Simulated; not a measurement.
# La2Lu2As2O2, r2SCANh: a self-consistent calculation at fixed positions

Program: an electronic-structure code (development build), plane waves with its own PAW datasets. The cell is a known structure type with other elements put in, at an estimated volume. It was generated, and needn't be a real material.

## Input

Lengths are in Å, energies in eV and positions fractional. Keys for the starting density, mixing and convergence are left out.

```yaml
crystal:
  lattice:
    - [4.294682, 0.0, 0.0]
    - [0.0, 4.294682, 0.0]
    - [0.0, 0.0, 9.302681]
  atoms:
    - { symbol: La, position: [0.25, 0.25, 0.14154] }
    - { symbol: La, position: [0.75, 0.75, 0.85846] }
    - { symbol: Lu, position: [0.75, 0.25, 0.5] }
    - { symbol: Lu, position: [0.25, 0.75, 0.5] }
    - { symbol: As, position: [0.25, 0.25, 0.6512] }
    - { symbol: As, position: [0.75, 0.75, 0.3488] }
    - { symbol: O, position: [0.75, 0.25, 0.0] }
    - { symbol: O, position: [0.25, 0.75, 0.0] }
kpoints:
  mp_grid: { grid: [3, 3, 1], shift: [0, 0, 0] }
magnetization:
  spin_polarized: false
scf:
  occupations: { method: gaussian, width: 0.0126 }
hamiltonian:
  pseudopotentials: { kind: paw }
  xc: r2scanh
basis:
  ecutwfc: 500
```

## Result

The hybrid ran on the mesh above. Its free energy and density were then corrected to a 4×4×2 mesh, by adding the change that an r2SCAN run showed between the two meshes.

- Free energy: -52888.9841 eV per cell, -6611.1230 eV per atom (its zero depends on the PAW datasets)
- Valence electrons: 114
- k-points at the start of the run: 3
- Spin: not polarised

Electrons near each atom are the smooth valence density's integral over a sphere (radii in Å: La 1.40, Lu 1.40, As 1.40, O 0.95). The spheres may overlap, only waves up to 11 Å⁻¹ are summed, and the values aren't ionic charges.

| Atom | Electrons |
|---|---|
| La 1 | 8.06 |
| La 2 | 8.06 |
| Lu 3 | 23.37 |
| Lu 4 | 23.37 |
| As 5 | 14.59 |
| As 6 | 14.59 |
| O 7 | 5.66 |
| O 8 | 5.66 |

Long-wave Fourier components of the smooth valence density, as its integral over the cell times exp(-iG·r), in electrons:

| h k l | d, Å | Re | Im |
|---|---|---|---|
| 0 0 1 | 9.303 | -40.3 | 0.00 |
| 0 0 2 | 4.651 | 42.0 | 0.00 |
| 0 1 1 | 3.899 | 10.2 | 0.00 |
| 0 1 -1 | 3.899 | -10.2 | 0.00 |
| 1 0 1 | 3.899 | 10.2 | 0.00 |
| 1 0 -1 | 3.899 | -10.2 | 0.00 |
| 0 1 2 | 3.155 | -28.3 | 0.00 |
| 0 1 -2 | 3.155 | 28.3 | 0.00 |
| 1 0 2 | 3.155 | -28.3 | 0.00 |
| 1 0 -2 | 3.155 | 28.3 | 0.00 |
| 0 0 3 | 3.101 | -13.2 | 0.00 |
| 1 1 0 | 3.037 | 15.2 | 0.00 |
| 1 -1 0 | 3.037 | -15.2 | 0.00 |
| 1 1 1 | 2.887 | -17.8 | 0.00 |

This state isn't known to be the ground state.
